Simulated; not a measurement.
# SrGa4, a composed functional: a self-consistent calculation at fixed positions

Program: an electronic-structure code (development build), plane waves with its own PAW datasets. The cell is strained, with displaced atoms. It was generated, and needn't be a real material.

## Input

Lengths are in Å, energies in eV and positions fractional. Keys for the starting density, mixing and convergence are left out.

```yaml
crystal:
  lattice:
    - [-0.024618, 4.560183, -0.016982]
    - [4.540027, -0.024618, -0.059856]
    - [2.32991, 2.288268, -5.578464]
  atoms:
    - { symbol: Sr, position: [0.988065, 0.001931, 0.993514] }
    - { symbol: Ga, position: [0.748573, 0.234406, 0.500822] }
    - { symbol: Ga, position: [0.24775, 0.756828, 0.498341] }
    - { symbol: Ga, position: [0.383726, 0.357041, 0.241765] }
    - { symbol: Ga, position: [0.615242, 0.638056, 0.779296] }
kpoints:
  mp_grid: { grid: [4, 4, 3], shift: [0.0, 0.5, 0.5] }
magnetization:
  spin_polarized: false
scf:
  occupations: { method: fermi_dirac }
  lower_state_search: "off"
hamiltonian:
  pseudopotentials: { kind: paw }
  xc: { exchange: slater, correlation: pbe }
basis:
  ecutwfc: 420
```

## Result

- Free energy: -18093.3853 eV per cell, -3618.6771 eV per atom (its zero depends on the PAW datasets)
- Energy extrapolated to zero smearing: -18093.3596 eV per cell
- Valence electrons: 62
- k-points at the start of the run: 24
- Spin: not polarised

Electrons near each atom are the smooth valence density's integral over a sphere (radii in Å: Sr 1.40, Ga 1.40). The spheres may overlap, only waves up to 11 Å⁻¹ are summed, and the values aren't ionic charges.

| Atom | Electrons |
|---|---|
| Sr 1 | 7.95 |
| Ga 2 | 11.90 |
| Ga 3 | 11.88 |
| Ga 4 | 12.02 |
| Ga 5 | 11.96 |

Long-wave Fourier components of the smooth valence density, as its integral over the cell times exp(-iG·r), in electrons:

| h k l | d, Å | Re | Im |
|---|---|---|---|
| 0 0 1 | 5.538 | -12.7 | 0.08 |
| 0 1 1 | 4.239 | -12.8 | 1.05 |
| 1 0 1 | 4.228 | -9.75 | 1.74 |
| 1 0 0 | 4.205 | -9.45 | 0.43 |
| 0 1 0 | 4.162 | -5.61 | -0.25 |
| 1 -1 0 | 3.235 | 4.73 | 0.51 |
| 1 1 1 | 3.199 | 4.64 | -1.16 |
| 0 1 2 | 2.902 | 13.1 | -0.56 |
| 1 0 2 | 2.880 | 14.6 | -0.62 |
| 1 0 -1 | 2.859 | 14.5 | 0.84 |
| 0 1 -1 | 2.828 | 15.0 | 0.72 |
| 1 -1 -1 | 2.809 | 26.3 | 0.13 |
| 1 1 2 | 2.799 | 26.2 | 0.82 |
| 1 -1 1 | 2.777 | 20.7 | 0.34 |

This state isn't known to be the ground state.
